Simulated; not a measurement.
# GdBr6Cs2Cl, PBE: a self-consistent calculation at fixed positions

Program: an electronic-structure code (development build), plane waves with its own PAW datasets. The cell is a crystal's, with a point defect. It was generated, and needn't be a real material.

## Input

Lengths are in Å, energies in eV and positions fractional. Keys for the starting density, mixing and convergence are left out.

```yaml
crystal:
  lattice:
    - [-0.046368, 5.649141, 5.816054]
    - [5.661429, -0.081209, 5.850895]
    - [5.621224, 5.643776, -0.041004]
  atoms:
    - { symbol: Gd, position: [0.996864, 0.012626, 0.009396] }
    - { symbol: Br, position: [0.768815, 0.243182, 0.220722] }
    - { symbol: Br, position: [0.24377, 0.783745, 0.234474] }
    - { symbol: Br, position: [0.238408, 0.749361, 0.779049] }
    - { symbol: Br, position: [0.757589, 0.225572, 0.766701] }
    - { symbol: Br, position: [0.256546, 0.22273, 0.7639] }
    - { symbol: Br, position: [0.762587, 0.772618, 0.238575] }
    - { symbol: Cs, position: [0.241667, 0.253287, 0.267126] }
    - { symbol: Cs, position: [0.766102, 0.747704, 0.746432] }
    - { symbol: Cl, position: [0.471251, 0.523397, 0.453767] }
kpoints:
  mp_grid: { grid: [3, 3, 3], shift: [0.0, 0.5, 0.0] }
magnetization:
  spin_polarized: false
scf:
  occupations: { method: fermi_dirac, width: 0.0685 }
  lower_state_search: "off"
hamiltonian:
  pseudopotentials: { kind: paw }
  xc: pbe
total_charge: 2
basis:
  ecutwfc: 420
```

## Result

- Free energy: -38463.3560 eV per cell, -3846.3356 eV per atom (its zero depends on the PAW datasets)
- Energy extrapolated to zero smearing: -38463.1666 eV per cell
- Valence electrons: 83
- k-points at the start of the run: 14
- Spin: not polarised

Electrons near each atom are the smooth valence density's integral over a sphere (radii in Å: Gd 1.40, Br 1.40, Cs 1.40, Cl 1.28). The spheres may overlap, only waves up to 11 Å⁻¹ are summed, and the values aren't ionic charges.

| Atom | Electrons |
|---|---|
| Gd 1 | 15.89 |
| Br 2 | 5.99 |
| Br 3 | 5.92 |
| Br 4 | 5.88 |
| Br 5 | 5.90 |
| Br 6 | 5.90 |
| Br 7 | 5.90 |
| Cs 8 | 6.64 |
| Cs 9 | 6.64 |
| Cl 10 | 5.90 |

Long-wave Fourier components of the smooth valence density, as its integral over the cell times exp(-iG·r), in electrons:

| h k l | d, Å | Re | Im |
|---|---|---|---|
| 0 1 0 | 6.681 | 13.6 | -0.41 |
| 1 0 0 | 6.628 | 12.6 | -0.79 |
| 0 0 1 | 6.617 | 13.1 | -2.50 |
| 1 1 1 | 6.555 | 11.8 | -3.66 |
| 1 1 0 | 5.854 | 18.9 | -0.20 |
| 1 0 1 | 5.686 | 18.3 | 1.95 |
| 0 1 1 | 5.664 | 18.8 | -1.22 |
| 0 1 -1 | 4.106 | 18.6 | -1.69 |
| 1 0 -1 | 4.073 | 18.6 | 1.33 |
| 1 2 1 | 4.068 | 18.1 | -2.85 |
| 2 1 1 | 4.052 | 17.8 | 1.24 |
| 1 -1 0 | 4.044 | 18.3 | 2.17 |
| 1 1 2 | 3.983 | 17.5 | -0.83 |
| 1 2 0 | 3.526 | 6.71 | -1.29 |

This state isn't known to be the ground state.
